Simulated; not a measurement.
# Hg2Sm2Cs2S6, a composed functional: a self-consistent calculation at fixed positions

Program: an electronic-structure code (development build), plane waves with its own PAW datasets. The cell is a known structure type with other elements put in, then strained and with its atoms displaced. It was generated, and needn't be a real material.

## Input

Lengths are in Å, energies in eV and positions fractional. Keys for the starting density, mixing and convergence are left out.

```yaml
crystal:
  lattice:
    - [4.195722, -0.000518, 0.037884]
    - [2.098819, -7.662265, 0.039893]
    - [-0.098257, 0.029412, -10.763979]
  atoms:
    - { symbol: Hg, position: [0.461966, 0.070068, 0.785642] }
    - { symbol: Hg, position: [0.647808, 0.861281, 0.258375] }
    - { symbol: Sm, position: [0.992808, 0.019784, 0.021127] }
    - { symbol: Sm, position: [0.016438, 0.982121, 0.480277] }
    - { symbol: Cs, position: [0.644264, 0.490557, 0.753431] }
    - { symbol: Cs, position: [0.289284, 0.477581, 0.275687] }
    - { symbol: S, position: [0.383524, 0.236239, 0.98517] }
    - { symbol: S, position: [0.616263, 0.775251, 0.468463] }
    - { symbol: S, position: [0.612277, 0.7547, 0.034958] }
    - { symbol: S, position: [0.327759, 0.252162, 0.529981] }
    - { symbol: S, position: [0.041916, 0.867508, 0.770625] }
    - { symbol: S, position: [0.005163, 0.136305, 0.263906] }
kpoints:
  mp_grid: { grid: [5, 3, 2], shift: [0.5, 0.0, 0.5] }
magnetization:
  spin_polarized: false
scf:
  occupations: { method: fermi_dirac, width: 0.089 }
  lower_state_search: "off"
hamiltonian:
  pseudopotentials: { kind: paw }
  xc:
    exchange: { pbe: { weight: 1.0, kappa: 0.963, mu: 0.1401 } }
    correlation: pbesol
basis:
  ecutwfc: 420
```

## Result

- Free energy: -60277.0368 eV per cell, -5023.0864 eV per atom (its zero depends on the PAW datasets)
- Energy extrapolated to zero smearing: -60276.3288 eV per cell
- Valence electrons: 126
- k-points at the start of the run: 15
- Spin: not polarised

Electrons near each atom are the smooth valence density's integral over a sphere (radii in Å: Hg 1.40, Sm 1.40, Cs 1.40, S 1.32). The spheres may overlap, only waves up to 11 Å⁻¹ are summed, and the values aren't ionic charges.

| Atom | Electrons |
|---|---|
| Hg 1 | 18.58 |
| Hg 2 | 18.65 |
| Sm 3 | 13.70 |
| Sm 4 | 13.75 |
| Cs 5 | 6.69 |
| Cs 6 | 6.70 |
| S 7 | 5.34 |
| S 8 | 5.43 |
| S 9 | 5.20 |
| S 10 | 5.15 |
| S 11 | 5.23 |
| S 12 | 5.28 |

Long-wave Fourier components of the smooth valence density, as its integral over the cell times exp(-iG·r), in electrons:

| h k l | d, Å | Re | Im |
|---|---|---|---|
| 0 0 1 | 10.762 | 2.38 | -4.99 |
| 0 1 0 | 7.662 | 50.5 | 4.36 |
| 0 1 -1 | 6.258 | -12.4 | -5.02 |
| 0 1 1 | 6.226 | 20.1 | -3.85 |
| 0 0 2 | 5.381 | -10.9 | 12.1 |
| 0 1 -2 | 4.415 | 4.46 | -12.1 |
| 0 1 2 | 4.392 | 5.09 | 1.36 |
| 1 1 0 | 4.046 | -10.7 | 2.64 |
| 1 0 0 | 4.046 | -9.01 | 4.94 |
| 0 2 0 | 3.831 | 20.7 | 5.44 |
| 1 1 -1 | 3.812 | -0.45 | -1.52 |
| 1 0 -1 | 3.808 | -13.5 | 10.5 |
| 1 0 1 | 3.767 | 6.59 | -7.55 |
| 1 1 1 | 3.764 | -2.29 | 1.10 |

This state isn't known to be the ground state.
